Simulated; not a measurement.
# NbIr3La2Fe2As2O2, a composed functional: a self-consistent calculation at fixed positions

Program: an electronic-structure code (development build), plane waves with its own PAW datasets. The cell is a stack of two films. It was generated, and needn't be a real material.

## Input

Lengths are in Å, energies in eV and positions fractional. Keys for the starting density, mixing and convergence are left out.

```yaml
crystal:
  lattice:
    - [4.041756, 0.018937, -0.019262]
    - [0.018937, 4.005342, -0.037642]
    - [-0.064498, -0.126043, 13.265507]
  atoms:
    - { symbol: Nb, position: [0.572873, 0.301338, 0.081988] }
    - { symbol: Ir, position: [0.129393, 0.738269, 0.048833] }
    - { symbol: Ir, position: [0.665047, 0.797584, 0.215508] }
    - { symbol: Ir, position: [0.146887, 0.273365, 0.210507] }
    - { symbol: La, position: [0.794548, 0.580852, 0.806063] }
    - { symbol: La, position: [0.285327, 0.040564, 0.61731] }
    - { symbol: Fe, position: [0.30856, 0.568968, 0.371673] }
    - { symbol: Fe, position: [0.786418, 0.110601, 0.359726] }
    - { symbol: As, position: [0.828536, 0.546631, 0.456546] }
    - { symbol: As, position: [0.386812, 0.067674, 0.93778] }
    - { symbol: O, position: [0.283805, 0.57223, 0.712651] }
    - { symbol: O, position: [0.83184, 0.067215, 0.711897] }
kpoints:
  mp_grid: { grid: [5, 5, 2], shift: [0.0, 0.0, 0.0] }
magnetization:
  spin_polarized: false
scf:
  occupations: { method: fermi_dirac }
  lower_state_search: "off"
hamiltonian:
  pseudopotentials: { kind: paw }
  xc:
    exchange: { pbe: { weight: 1.0, kappa: 0.674, mu: 0.1933 } }
    correlation: lda
basis:
  ecutwfc: 420
```

## Result

- Free energy: -72994.5754 eV per cell, -6082.8813 eV per atom (its zero depends on the PAW datasets)
- Energy extrapolated to zero smearing: -72994.3675 eV per cell
- Valence electrons: 160
- k-points at the start of the run: 26
- Spin: not polarised

Electrons near each atom are the smooth valence density's integral over a sphere (radii in Å: Nb 1.40, Ir 1.40, La 1.40, Fe 1.40, As 1.40, O 0.95). The spheres may overlap, only waves up to 11 Å⁻¹ are summed, and the values aren't ionic charges.

| Atom | Electrons |
|---|---|
| Nb 1 | 11.83 |
| Ir 2 | 16.14 |
| Ir 3 | 16.04 |
| Ir 4 | 16.08 |
| La 5 | 8.32 |
| La 6 | 8.31 |
| Fe 7 | 15.80 |
| Fe 8 | 16.00 |
| As 9 | 14.52 |
| As 10 | 14.70 |
| O 11 | 5.75 |
| O 12 | 5.76 |

Long-wave Fourier components of the smooth valence density, as its integral over the cell times exp(-iG·r), in electrons:

| h k l | d, Å | Re | Im |
|---|---|---|---|
| 0 0 1 | 13.263 | 5.96 | -36.9 |
| 0 0 2 | 6.632 | -6.94 | 6.05 |
| 0 0 3 | 4.421 | 15.0 | -19.0 |
| 1 0 0 | 4.042 | -1.51 | -1.90 |
| 0 1 0 | 4.005 | -3.59 | 0.85 |
| 1 0 -1 | 3.876 | -15.0 | -14.2 |
| 1 0 1 | 3.856 | -3.46 | -17.1 |
| 0 1 -1 | 3.854 | 15.8 | -6.82 |
| 0 1 1 | 3.814 | 11.3 | 6.67 |
| 1 0 -2 | 3.466 | 8.20 | -5.38 |
| 0 1 -2 | 3.457 | -3.71 | 10.1 |
| 1 0 2 | 3.437 | -12.6 | -10.9 |
| 0 1 2 | 3.400 | -2.29 | -1.78 |
| 0 0 4 | 3.316 | -3.30 | 17.7 |

This state isn't known to be the ground state.
